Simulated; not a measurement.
# Se2CrAg, PBE: a self-consistent calculation at fixed positions

Program: an electronic-structure code (development build), plane waves with its own PAW datasets. The cell matches entry 1509271 of the Crystallography Open Database, at 1.048 times its volume per atom.

## Input

Lengths are in Å, energies in eV and positions fractional. Keys for the starting density, mixing and convergence are left out.

```yaml
crystal:
  lattice:
    - [3.749472, 0.0, 0.0]
    - [-1.874736, 3.247138, 0.0]
    - [-1.874736, 1.082379, 7.185384]
  atoms:
    - { symbol: Se, position: [0.14, 0.86, 0.42] }
    - { symbol: Cr, position: [0.73, 0.27, 0.19] }
    - { symbol: Ag, position: [0.27, 0.73, 0.81] }
    - { symbol: Se, position: [0.0, 0.0, 0.0] }
kpoints:
  mp_grid: { grid: [6, 6, 3], shift: [0.0, 0.0, 0.5] }
magnetization:
  spin_polarized: false
scf:
  occupations: { method: fermi_dirac }
  lower_state_search: "off"
hamiltonian:
  pseudopotentials: { kind: paw }
  xc: pbe
basis:
  ecutwfc: 420
```

## Result

- Free energy: -21905.6748 eV per cell, -5476.4187 eV per atom (its zero depends on the PAW datasets)
- Energy extrapolated to zero smearing: -21905.5906 eV per cell
- Valence electrons: 65
- k-points at the start of the run: 34
- Spin: not polarised

Electrons near each atom are the smooth valence density's integral over a sphere (radii in Å: Se 1.40, Cr 1.40, Ag 1.40). The spheres may overlap, only waves up to 11 Å⁻¹ are summed, and the values aren't ionic charges.

| Atom | Electrons |
|---|---|
| Se 1 | 14.89 |
| Cr 2 | 13.11 |
| Ag 3 | 18.08 |
| Se 4 | 15.29 |

Long-wave Fourier components of the smooth valence density, as its integral over the cell times exp(-iG·r), in electrons:

| h k l | d, Å | Re | Im |
|---|---|---|---|
| 0 0 1 | 7.185 | 13.0 | -2.82 |
| 0 0 2 | 3.593 | 0.66 | 12.8 |
| 1 -1 -1 | 3.211 | 15.7 | 12.1 |
| 0 1 0 | 3.211 | 15.7 | 12.1 |
| 1 0 0 | 3.211 | 15.7 | -12.1 |
| 1 -1 0 | 3.109 | -12.8 | -10.0 |
| 0 1 1 | 3.109 | -12.8 | -10.0 |
| 1 0 -1 | 3.109 | -12.8 | 10.0 |
| 0 1 -1 | 2.781 | 18.9 | -2.31 |
| 1 0 1 | 2.781 | 18.9 | 2.31 |
| 1 -1 -2 | 2.781 | 18.9 | -2.30 |
| 1 -1 1 | 2.594 | -4.79 | 6.96 |
| 0 1 2 | 2.594 | -4.79 | 6.96 |
| 1 0 -2 | 2.594 | -4.79 | -6.96 |

This state isn't known to be the ground state.
